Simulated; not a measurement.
# Ba2S6Hf2, r2SCAN: a self-consistent calculation at fixed positions

Program: an electronic-structure code (development build), plane waves with its own PAW datasets. The cell is a known structure type with other elements put in, then strained and with its atoms displaced. It was generated, and needn't be a real material.

## Input

Lengths are in Å, energies in eV and positions fractional. Keys for the starting density, mixing and convergence are left out.

```yaml
crystal:
  lattice:
    - [6.795975, -0.004238, 0.00088]
    - [-3.401658, 5.88004, 0.001056]
    - [0.000738, 0.00145, 5.697891]
  atoms:
    - { symbol: Ba, position: [0.352049, 0.677233, 0.748678] }
    - { symbol: Ba, position: [0.671599, 0.347018, 0.268413] }
    - { symbol: S, position: [0.147265, 0.304696, 0.207935] }
    - { symbol: S, position: [0.777665, 0.10275, 0.716801] }
    - { symbol: S, position: [0.674185, 0.80297, 0.270255] }
    - { symbol: S, position: [0.846771, 0.634427, 0.771331] }
    - { symbol: S, position: [0.203151, 0.845252, 0.31075] }
    - { symbol: S, position: [0.326743, 0.1666, 0.763103] }
    - { symbol: Hf, position: [0.008473, 0.999057, 0.99642] }
    - { symbol: Hf, position: [0.026388, 0.019235, 0.476203] }
kpoints:
  mp_grid: { grid: [3, 3, 3], shift: [0.5, 0.5, 0.5] }
magnetization:
  spin_polarized: false
scf:
  occupations: { method: fermi_dirac }
  lower_state_search: "off"
hamiltonian:
  pseudopotentials: { kind: paw }
  xc: r2scan
basis:
  ecutwfc: 500
```

## Result

- Free energy: -48847.5090 eV per cell, -4884.7509 eV per atom (its zero depends on the PAW datasets)
- Energy extrapolated to zero smearing: -48847.5070 eV per cell
- Valence electrons: 108
- k-points at the start of the run: 14
- Spin: not polarised

Electrons near each atom are the smooth valence density's integral over a sphere (radii in Å: Ba 1.40, S 1.32, Hf 1.40). The spheres may overlap, only waves up to 11 Å⁻¹ are summed, and the values aren't ionic charges.

| Atom | Electrons |
|---|---|
| Ba 1 | 7.34 |
| Ba 2 | 7.31 |
| S 3 | 5.84 |
| S 4 | 5.51 |
| S 5 | 5.55 |
| S 6 | 5.41 |
| S 7 | 5.56 |
| S 8 | 5.64 |
| Hf 9 | 24.54 |
| Hf 10 | 24.62 |

Long-wave Fourier components of the smooth valence density, as its integral over the cell times exp(-iG·r), in electrons:

| h k l | d, Å | Re | Im |
|---|---|---|---|
| 1 -1 0 | 5.887 | 43.9 | -3.18 |
| 1 0 0 | 5.880 | 41.4 | -4.05 |
| 0 1 0 | 5.878 | 44.3 | -1.40 |
| 0 0 1 | 5.698 | -1.76 | -2.34 |
| 1 -1 -1 | 4.094 | 5.00 | 4.24 |
| 1 -1 1 | 4.094 | -0.31 | -3.56 |
| 1 0 1 | 4.093 | 2.95 | -2.44 |
| 0 1 1 | 4.092 | -4.97 | -0.64 |
| 1 0 -1 | 4.091 | -0.52 | 4.90 |
| 0 1 -1 | 4.090 | 1.94 | 2.53 |
| 2 -1 0 | 3.398 | 38.9 | -6.72 |
| 1 -2 0 | 3.397 | 39.7 | 3.69 |
| 1 1 0 | 3.393 | 37.5 | -8.26 |
| 2 -2 0 | 2.943 | 23.7 | -1.69 |

This state isn't known to be the ground state.
